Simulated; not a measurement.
# O4Cs2Nd2, PBE: a self-consistent calculation at fixed positions

Program: an electronic-structure code (development build), plane waves with its own PAW datasets. The cell matches entry 1534333 of the Crystallography Open Database, at 1.031 times its volume per atom.

## Input

Lengths are in Å, energies in eV and positions fractional. Keys for the starting density, mixing and convergence are left out.

```yaml
crystal:
  lattice:
    - [3.7097, 0.0, 0.0]
    - [-1.85485, 3.212699, 0.0]
    - [0.0, 0.0, 13.860861]
  atoms:
    - { symbol: O, position: [0.3333, 0.6667, 0.43] }
    - { symbol: O, position: [0.6666, 0.3333, 0.93] }
    - { symbol: O, position: [0.3333, 0.6667, 0.07] }
    - { symbol: O, position: [0.6667, 0.3334, 0.57] }
    - { symbol: Cs, position: [0.6667, 0.3333, 0.25] }
    - { symbol: Cs, position: [0.3334, 0.6667, 0.75] }
    - { symbol: Nd, position: [0.0, 0.0, 0.5] }
    - { symbol: Nd, position: [0.0, 0.0, 0.0] }
kpoints:
  mp_grid: { grid: [6, 6, 2], shift: [0.0, 0.0, 0.0] }
magnetization:
  spin_polarized: false
scf:
  occupations: { method: fermi_dirac }
  lower_state_search: "off"
hamiltonian:
  pseudopotentials: { kind: paw }
  xc: pbe
basis:
  ecutwfc: 420
```

## Result

- Free energy: -28279.7956 eV per cell, -3534.9745 eV per atom (its zero depends on the PAW datasets)
- Energy extrapolated to zero smearing: -28279.2139 eV per cell
- Valence electrons: 70
- k-points at the start of the run: 40
- Spin: not polarised

Electrons near each atom are the smooth valence density's integral over a sphere (radii in Å: O 0.95, Cs 1.40, Nd 1.40). The spheres may overlap, only waves up to 11 Å⁻¹ are summed, and the values aren't ionic charges.

| Atom | Electrons |
|---|---|
| O 1 | 5.63 |
| O 2 | 5.63 |
| O 3 | 5.63 |
| O 4 | 5.63 |
| Cs 5 | 6.73 |
| Cs 6 | 6.73 |
| Nd 7 | 11.66 |
| Nd 8 | 11.66 |

Long-wave Fourier components of the smooth valence density, as its integral over the cell times exp(-iG·r), in electrons:

| h k l | d, Å | Re | Im |
|---|---|---|---|
| 0 0 2 | 6.930 | 24.4 | 0.00 |
| 0 0 4 | 3.465 | 19.4 | 0.00 |
| 0 1 0 | 3.213 | 1.22 | 0.00 |
| 1 0 0 | 3.213 | 1.22 | 0.00 |
| 1 -1 0 | 3.213 | 1.21 | 0.00 |
| 0 1 1 | 3.130 | 1.39 | 0.00 |
| 0 1 -1 | 3.130 | -1.38 | 0.00 |
| 1 0 1 | 3.130 | -1.39 | 0.00 |
| 1 0 -1 | 3.130 | 1.38 | 0.00 |
| 1 -1 1 | 3.130 | 1.39 | 0.00 |
| 1 -1 -1 | 3.130 | -1.39 | 0.00 |
| 0 1 2 | 2.915 | 9.83 | 0.00 |
| 0 1 -2 | 2.915 | 9.83 | 0.00 |
| 1 0 2 | 2.915 | 9.83 | 0.00 |

This state isn't known to be the ground state.
